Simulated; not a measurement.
# Ge2Ni4O8, PBE +U: a self-consistent calculation at fixed positions

Program: an electronic-structure code (development build), plane waves with its own PAW datasets. The cell is a known structure type with other elements put in, at an estimated volume. It was generated, and needn't be a real material.

## Input

Lengths are in Å, energies in eV and positions fractional. Keys for the starting density, mixing and convergence are left out.

```yaml
crystal:
  lattice:
    - [0.0, 4.13630553, 4.13630553]
    - [4.13630553, 0.0, 4.13630553]
    - [4.13630553, 4.13630553, 0.0]
  atoms:
    - { symbol: Ge, position: [0.125, 0.125, 0.125] }
    - { symbol: Ge, position: [0.875, 0.875, 0.875] }
    - { symbol: Ni, position: [0.5, 0.5, 0.5], spin: 2.0 }
    - { symbol: Ni, position: [0.0, 0.5, 0.5], spin: 2.0 }
    - { symbol: Ni, position: [0.5, 0.5, 0.0], spin: 2.0 }
    - { symbol: Ni, position: [0.5, 0.0, 0.5], spin: 2.0 }
    - { symbol: O, position: [0.2466, 0.2466, 0.2466] }
    - { symbol: O, position: [0.2398, 0.7534, 0.7534] }
    - { symbol: O, position: [0.2466, 0.2466, 0.7602] }
    - { symbol: O, position: [0.7534, 0.2398, 0.7534] }
    - { symbol: O, position: [0.7602, 0.2466, 0.2466] }
    - { symbol: O, position: [0.7534, 0.7534, 0.7534] }
    - { symbol: O, position: [0.2466, 0.7602, 0.2466] }
    - { symbol: O, position: [0.7534, 0.7534, 0.2398] }
kpoints:
  mp_grid: { grid: [4, 4, 4], shift: [0.0, 0.0, 0.0] }
magnetization:
  spin_polarized: true
scf:
  occupations: { method: fermi_dirac }
hamiltonian:
  pseudopotentials: { kind: paw }
  xc: pbe
  hubbard:
    projectors: all-electron-ortho-atomic
    sites: [{ species: Ni, l: d, u_eff: 5.22 }]
basis:
  ecutwfc: 420
```

## Result

- Free energy: -36479.6790 eV per cell, -2605.6914 eV per atom (its zero depends on the PAW datasets)
- Energy extrapolated to zero smearing: -36479.6790 eV per cell
- Valence electrons: 148
- k-points at the start of the run: 8
- Spin: collinear
- Total spin moment of the cell: about 8.0 μB

Electrons near each atom are the smooth valence density's integral over a sphere (radii in Å: Ge 1.40, Ni 1.38, O 0.95). The spheres may overlap, only waves up to 11 Å⁻¹ are summed, and the values aren't ionic charges. The spin moments are the program's own, from other spheres that don't overlap.

| Atom | Electrons | Spin moment, μB |
|---|---|---|
| Ge 1 | 15.09 | 0.01 |
| Ge 2 | 15.09 | 0.01 |
| Ni 3 | 17.51 | 1.70 |
| Ni 4 | 17.51 | 1.70 |
| Ni 5 | 17.51 | 1.70 |
| Ni 6 | 17.51 | 1.70 |
| O 7 | 5.79 | 0.10 |
| O 8 | 5.79 | 0.10 |
| O 9 | 5.79 | 0.10 |
| O 10 | 5.79 | 0.10 |
| O 11 | 5.79 | 0.10 |
| O 12 | 5.79 | 0.10 |
| O 13 | 5.79 | 0.10 |
| O 14 | 5.79 | 0.10 |

Long-wave Fourier components of the smooth valence density, as its integral over the cell times exp(-iG·r), in electrons:

| h k l | d, Å | Re | Im |
|---|---|---|---|
| 0 0 1 | 4.776 | -13.7 | 0.00 |
| 0 1 0 | 4.776 | -13.7 | 0.00 |
| 1 0 0 | 4.776 | -13.7 | 0.00 |
| 1 1 1 | 4.776 | 13.7 | 0.00 |
| 0 1 -1 | 2.925 | 18.6 | 0.00 |
| 1 0 -1 | 2.925 | 18.6 | 0.00 |
| 1 1 2 | 2.925 | -18.6 | 0.00 |
| 1 2 1 | 2.925 | -18.6 | 0.00 |
| 1 -1 0 | 2.925 | 18.6 | 0.00 |
| 2 1 1 | 2.925 | -18.6 | 0.00 |
| 0 1 2 | 2.494 | -36.9 | 0.00 |
| 0 2 1 | 2.494 | -36.9 | 0.00 |
| 1 0 2 | 2.494 | -36.9 | 0.00 |
| 1 1 -1 | 2.494 | 36.9 | 0.00 |

This state isn't known to be the ground state.
